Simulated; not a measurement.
# Mo2O6Sr2, PBE: a self-consistent calculation at fixed positions

Program: an electronic-structure code (development build), plane waves with its own PAW datasets. The cell is a known structure type with other elements put in, at an estimated volume. It was generated, and needn't be a real material.

## Input

Lengths are in Å, energies in eV and positions fractional. Keys for the starting density, mixing and convergence are left out.

```yaml
crystal:
  lattice:
    - [4.05626909, 0.0, 0.0]
    - [0.0, 4.05626909, 0.0]
    - [0.0, 0.0, 8.11253819]
  atoms:
    - { symbol: Mo, position: [0.0, 0.0, 0.0], spin: 2.0 }
    - { symbol: Mo, position: [0.0, 0.0, 0.5], spin: -2.0 }
    - { symbol: O, position: [0.5, 0.0, 0.0] }
    - { symbol: O, position: [0.5, 0.0, 0.5] }
    - { symbol: O, position: [0.0, 0.5, 0.0] }
    - { symbol: O, position: [0.0, 0.5, 0.5] }
    - { symbol: O, position: [0.0, 0.0, 0.25] }
    - { symbol: O, position: [0.0, 0.0, 0.75] }
    - { symbol: Sr, position: [0.5, 0.5, 0.25] }
    - { symbol: Sr, position: [0.5, 0.5, 0.75] }
kpoints:
  mp_grid: { grid: [5, 5, 3], shift: [0.0, 0.0, 0.5] }
magnetization:
  spin_polarized: true
scf:
  occupations: { method: fermi_dirac, width: 0.0191 }
hamiltonian:
  pseudopotentials: { kind: paw }
  xc: pbe
basis:
  ecutwfc: 420
```

## Result

- Free energy: -20414.0748 eV per cell, -2041.4075 eV per atom (its zero depends on the PAW datasets)
- Energy extrapolated to zero smearing: -20414.0726 eV per cell
- Valence electrons: 84
- k-points at the start of the run: 12
- Spin: collinear
- Total spin moment of the cell: about 0.0 μB

Electrons near each atom are the smooth valence density's integral over a sphere (radii in Å: Mo 1.40, O 0.95, Sr 1.40). The spheres may overlap, only waves up to 11 Å⁻¹ are summed, and the values aren't ionic charges. The spin moments are the program's own, from other spheres that don't overlap.

| Atom | Electrons | Spin moment, μB |
|---|---|---|
| Mo 1 | 13.13 | 0.20 |
| Mo 2 | 13.13 | -0.20 |
| O 3 | 5.71 | 0.00 |
| O 4 | 5.71 | 0.00 |
| O 5 | 5.71 | 0.00 |
| O 6 | 5.71 | 0.00 |
| O 7 | 5.71 | 0.00 |
| O 8 | 5.71 | 0.00 |
| Sr 9 | 7.99 | 0.00 |
| Sr 10 | 7.99 | 0.00 |

Long-wave Fourier components of the smooth valence density, as its integral over the cell times exp(-iG·r), in electrons:

| h k l | d, Å | Re | Im |
|---|---|---|---|
| 0 0 2 | 4.056 | 17.4 | 0.00 |
| 0 1 0 | 4.056 | 17.4 | 0.00 |
| 1 0 0 | 4.056 | 17.4 | 0.00 |
| 0 1 2 | 2.868 | 14.5 | 0.00 |
| 0 1 -2 | 2.868 | 14.5 | 0.00 |
| 1 0 2 | 2.868 | 14.5 | 0.00 |
| 1 0 -2 | 2.868 | 14.5 | 0.00 |
| 1 1 0 | 2.868 | 14.5 | 0.00 |
| 1 -1 0 | 2.868 | 14.5 | 0.00 |
| 1 1 2 | 2.342 | -17.1 | 0.00 |
| 1 1 -2 | 2.342 | -17.1 | 0.00 |
| 1 -1 2 | 2.342 | -17.1 | 0.00 |
| 1 -1 -2 | 2.342 | -17.1 | 0.00 |
| 0 0 4 | 2.028 | 32.1 | 0.00 |

This state isn't known to be the ground state.
